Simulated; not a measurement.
# Se2HoRb, PBE with spin-orbit coupling: a self-consistent calculation at fixed positions

Program: an electronic-structure code (development build), plane waves with its own PAW datasets. The cell is a known structure type with other elements put in, at an estimated volume. It was generated, and needn't be a real material.

## Input

Lengths are in Å, energies in eV and positions fractional. Keys for the starting density, mixing and convergence are left out.

```yaml
crystal:
  lattice:
    - [4.28918057, 0.0, 0.0]
    - [-2.14458978, 3.7145396, 0.0]
    - [-2.14458978, 1.23817953, 7.77046818]
  atoms:
    - { symbol: Se, position: [0.23421, 0.76579, 0.70263] }
    - { symbol: Se, position: [0.76579, 0.23421, 0.29737] }
    - { symbol: Ho, position: [0.5, 0.5, 0.5], spin: 4, spin_axis: [1.0, 0.0, 0.0] }
    - { symbol: Rb, position: [0.0, 0.0, 0.0] }
kpoints:
  mp_grid: { grid: [5, 5, 3], shift: [0.5, 0.5, 0.5] }
magnetization:
  noncollinear: true
  spin_orbit: true
scf:
  occupations: { method: fermi_dirac }
hamiltonian:
  pseudopotentials: { kind: paw_fr }
  xc: pbe
basis:
  ecutwfc: 420
```

## Result

- Free energy: -25545.4074 eV per cell, -6386.3519 eV per atom (its zero depends on the PAW datasets)
- Energy extrapolated to zero smearing: -25545.3856 eV per cell
- Valence electrons: 62
- k-points at the start of the run: 38
- Spin: spinor wavefunctions
- Total spin moment of the cell: about (3.2, -1.6, 0.8) μB

Electrons near each atom are the smooth valence density's integral over a sphere (radii in Å: Se 1.40, Ho 1.40, Rb 1.40). The spheres may overlap, only waves up to 11 Å⁻¹ are summed, and the values aren't ionic charges. The spin moments are the program's own, under a smooth weight round each atom that overlaps its neighbours', so an atom can show some of a neighbour's spin and they needn't add up to the total.

| Atom | Electrons | Spin moment (x, y, z), μB |
|---|---|---|
| Se 1 | 15.08 | 0.03, -0.01, 0.01 |
| Se 2 | 15.08 | 0.03, -0.01, 0.01 |
| Ho 3 | 18.67 | 2.98, -1.53, 0.75 |
| Rb 4 | 7.45 | 0.00, 0.00, 0.00 |

Long-wave Fourier components of the smooth valence density, as its integral over the cell times exp(-iG·r), in electrons:

| h k l | d, Å | Re | Im |
|---|---|---|---|
| 0 0 1 | 7.771 | -20.3 | 0.00 |
| 0 0 2 | 3.885 | 0.05 | 0.00 |
| 0 1 0 | 3.668 | -7.44 | 0.00 |
| 1 0 0 | 3.668 | -7.44 | 0.00 |
| 1 -1 -1 | 3.668 | -7.44 | 0.00 |
| 0 1 1 | 3.539 | -3.82 | 0.00 |
| 1 0 -1 | 3.539 | -3.82 | 0.00 |
| 1 -1 0 | 3.539 | -3.81 | 0.00 |
| 0 1 -1 | 3.132 | 39.0 | 0.00 |
| 1 0 1 | 3.132 | 39.0 | 0.00 |
| 1 -1 -2 | 3.132 | 39.0 | 0.00 |
| 0 1 2 | 2.905 | 1.03 | 0.00 |
| 1 0 -2 | 2.905 | 1.03 | 0.00 |
| 1 -1 1 | 2.905 | 1.03 | 0.00 |

This state isn't known to be the ground state. An open f shell has many self-consistent states, and a run often ends in a higher one.
